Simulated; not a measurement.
# Nb3Mn3Si3, PBE: a self-consistent calculation at fixed positions

Program: an electronic-structure code (development build), plane waves with its own PAW datasets. The cell matches entry 1008919 of the Crystallography Open Database, at 1.032 times its volume per atom.

## Input

Lengths are in Å, energies in eV and positions fractional. Keys for the starting density, mixing and convergence are left out.

```yaml
crystal:
  lattice:
    - [6.483121, 0.0, 0.0]
    - [-3.241561, 5.614549, 0.0]
    - [0.0, 0.0, 3.59017]
  atoms:
    - { symbol: Nb, position: [0.589, 0.0, 0.5] }
    - { symbol: Nb, position: [0.411, 0.411, 0.5] }
    - { symbol: Nb, position: [0.0, 0.589, 0.5] }
    - { symbol: Mn, position: [0.242, 0.0, 0.0] }
    - { symbol: Mn, position: [0.758, 0.758, 0.0] }
    - { symbol: Mn, position: [0.0, 0.242, 0.0] }
    - { symbol: Si, position: [0.3333, 0.6667, 0.0] }
    - { symbol: Si, position: [0.6667, 0.3333, 0.0] }
    - { symbol: Si, position: [0.0, 0.0, 0.5] }
kpoints:
  mp_grid: { grid: [3, 3, 5], shift: [0.0, 0.0, 0.0] }
magnetization:
  spin_polarized: false
scf:
  occupations: { method: fermi_dirac }
  lower_state_search: "off"
hamiltonian:
  pseudopotentials: { kind: paw }
  xc: pbe
basis:
  ecutwfc: 420
```

## Result

- Free energy: -27265.6203 eV per cell, -3029.5134 eV per atom (its zero depends on the PAW datasets)
- Energy extrapolated to zero smearing: -27265.4698 eV per cell
- Valence electrons: 96
- k-points at the start of the run: 12
- Spin: not polarised

Electrons near each atom are the smooth valence density's integral over a sphere (radii in Å: Nb 1.40, Mn 1.40, Si 1.40). The spheres may overlap, only waves up to 11 Å⁻¹ are summed, and the values aren't ionic charges.

| Atom | Electrons |
|---|---|
| Nb 1 | 11.34 |
| Nb 2 | 11.34 |
| Nb 3 | 11.34 |
| Mn 4 | 14.86 |
| Mn 5 | 14.86 |
| Mn 6 | 14.86 |
| Si 7 | 3.85 |
| Si 8 | 3.85 |
| Si 9 | 4.08 |

Long-wave Fourier components of the smooth valence density, as its integral over the cell times exp(-iG·r), in electrons:

| h k l | d, Å | Re | Im |
|---|---|---|---|
| 0 1 0 | 5.614 | 7.39 | 0.00 |
| 1 0 0 | 5.614 | 7.39 | 0.00 |
| 1 -1 0 | 5.614 | 7.39 | 0.00 |
| 0 0 1 | 3.590 | 12.0 | 0.00 |
| 1 1 0 | 3.242 | -15.0 | -6.35 |
| 2 -1 0 | 3.242 | -15.0 | 6.35 |
| 1 -2 0 | 3.242 | -15.0 | -6.35 |
| 0 1 1 | 3.025 | 14.0 | 0.00 |
| 0 1 -1 | 3.025 | 14.0 | 0.00 |
| 1 0 1 | 3.025 | 14.0 | 0.00 |
| 1 0 -1 | 3.025 | 14.0 | 0.00 |
| 1 -1 1 | 3.025 | 14.0 | 0.00 |
| 1 -1 -1 | 3.025 | 14.0 | 0.00 |
| 0 2 0 | 2.807 | 1.79 | 0.00 |

This state isn't known to be the ground state.
